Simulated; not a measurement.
# Tm2Mg2, PBE: a self-consistent calculation at fixed positions

Program: an electronic-structure code (development build), plane waves with its own PAW datasets. The cell matches entry 1523863 of the Crystallography Open Database, at 1.030 times its volume per atom.

## Input

Lengths are in Å, energies in eV and positions fractional. Keys for the starting density, mixing and convergence are left out.

```yaml
crystal:
  lattice:
    - [3.78135353, 3.78135353, 0.0]
    - [3.78135353, -3.78135353, 0.0]
    - [0.0, 0.0, 3.78135353]
  atoms:
    - { symbol: Tm, position: [0.0, 0.5, 0.5], spin: 2.0 }
    - { symbol: Tm, position: [0.5, 0.0, 0.5], spin: 2.0 }
    - { symbol: Mg, position: [0.0, 0.0, 0.0], spin: 0.0 }
    - { symbol: Mg, position: [0.5, 0.5, 0.0], spin: 0.0 }
kpoints:
  mp_grid: { grid: [4, 4, 5], shift: [0.5, 0.5, 0.5] }
magnetization:
  spin_polarized: true
scf:
  occupations: { method: fermi_dirac }
hamiltonian:
  pseudopotentials: { kind: paw }
  xc: pbe
basis:
  ecutwfc: 420
```

## Result

- Free energy: -29671.3179 eV per cell, -7417.8295 eV per atom (its zero depends on the PAW datasets)
- Energy extrapolated to zero smearing: -29671.0830 eV per cell
- Valence electrons: 66
- k-points at the start of the run: 40 (the crystal's symmetry wasn't imposed)
- Spin: collinear
- Total spin moment of the cell: about 2.6 μB

Electrons near each atom are the smooth valence density's integral over a sphere (radii in Å: Tm 1.40, Mg 1.40). The spheres may overlap, only waves up to 11 Å⁻¹ are summed, and the values aren't ionic charges. The spin moments are the program's own, from other spheres that don't overlap.

| Atom | Electrons | Spin moment, μB |
|---|---|---|
| Tm 1 | 20.81 | 1.32 |
| Tm 2 | 20.81 | 1.32 |
| Mg 3 | 8.95 | -0.01 |
| Mg 4 | 8.95 | -0.01 |

Long-wave Fourier components of the smooth valence density, as its integral over the cell times exp(-iG·r), in electrons:

| h k l | d, Å | Re | Im |
|---|---|---|---|
| 0 0 1 | 3.781 | -19.6 | 0.00 |
| 1 1 0 | 3.781 | -19.6 | 0.00 |
| 1 -1 0 | 3.781 | -19.6 | 0.00 |
| 0 2 0 | 2.674 | 42.7 | 0.00 |
| 1 1 1 | 2.674 | 42.7 | 0.00 |
| 1 1 -1 | 2.674 | 42.7 | 0.00 |
| 1 -1 1 | 2.674 | 42.7 | 0.00 |
| 1 -1 -1 | 2.674 | 42.7 | 0.00 |
| 2 0 0 | 2.674 | 42.7 | 0.00 |
| 0 2 1 | 2.183 | -13.4 | 0.00 |
| 0 2 -1 | 2.183 | -13.4 | 0.00 |
| 2 0 1 | 2.183 | -13.4 | 0.00 |
| 2 0 -1 | 2.183 | -13.4 | 0.00 |
| 0 0 2 | 1.891 | 33.2 | 0.00 |

This state isn't known to be the ground state. An open f shell has many self-consistent states, and a run often ends in a higher one.
